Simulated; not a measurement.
# HgSe4Cd, a composed functional: a self-consistent calculation at fixed positions

Program: an electronic-structure code (development build), plane waves with its own PAW datasets. The cell is a known structure type with other elements put in, at an estimated volume. It was generated, and needn't be a real material.

## Input

Lengths are in Å, energies in eV and positions fractional. Keys for the starting density, mixing and convergence are left out.

```yaml
crystal:
  lattice:
    - [0.0, 0.0, 4.50131]
    - [5.967095, -5.967095, 2.250655]
    - [5.967095, 5.967095, -2.250655]
  atoms:
    - { symbol: Hg, position: [0.0, 0.0, 0.0] }
    - { symbol: Se, position: [0.424, 0.014, 0.282] }
    - { symbol: Se, position: [0.562, 0.282, 0.986] }
    - { symbol: Se, position: [0.156, 0.986, 0.718] }
    - { symbol: Se, position: [0.858, 0.718, 0.014] }
    - { symbol: Cd, position: [0.75, 0.5, 0.5] }
kpoints:
  mp_grid: { grid: [4, 2, 2], shift: [0.0, 0.5, 0.5] }
magnetization:
  spin_polarized: false
scf:
  occupations: { method: fermi_dirac, width: 0.0116 }
  lower_state_search: "off"
hamiltonian:
  pseudopotentials: { kind: paw }
  xc: { exchange: { b88: 0.26, pbe: 0.74 }, correlation: pbe }
basis:
  ecutwfc: 420
```

## Result

- Free energy: -43964.6291 eV per cell, -7327.4382 eV per atom (its zero depends on the PAW datasets)
- Energy extrapolated to zero smearing: -43964.6212 eV per cell
- Valence electrons: 104
- k-points at the start of the run: 8
- Spin: not polarised

Electrons near each atom are the smooth valence density's integral over a sphere (radii in Å: Hg 1.40, Se 1.40, Cd 1.40). The spheres may overlap, only waves up to 11 Å⁻¹ are summed, and the values aren't ionic charges.

| Atom | Electrons |
|---|---|
| Hg 1 | 18.49 |
| Se 2 | 14.57 |
| Se 3 | 14.57 |
| Se 4 | 14.57 |
| Se 5 | 14.57 |
| Cd 6 | 18.51 |

Long-wave Fourier components of the smooth valence density, as its integral over the cell times exp(-iG·r), in electrons:

| h k l | d, Å | Re | Im |
|---|---|---|---|
| 0 0 1 | 8.439 | 24.0 | 0.00 |
| 0 1 0 | 8.439 | 24.0 | 0.00 |
| 0 1 1 | 5.967 | 23.8 | 0.00 |
| 0 1 -1 | 5.967 | 23.8 | 0.00 |
| 0 0 2 | 4.219 | 33.0 | 0.00 |
| 0 2 0 | 4.219 | 33.0 | 0.00 |
| 1 0 0 | 4.212 | 7.34 | 14.3 |
| 1 0 -1 | 4.212 | 7.34 | -14.3 |
| 1 1 0 | 4.212 | 7.34 | -14.3 |
| 1 1 -1 | 4.212 | 7.34 | 14.3 |
| 0 1 2 | 3.774 | -23.0 | -0.01 |
| 0 1 -2 | 3.774 | -33.0 | 0.00 |
| 0 2 1 | 3.774 | -33.0 | 0.00 |
| 0 2 -1 | 3.774 | -23.0 | 0.00 |

This state isn't known to be the ground state.
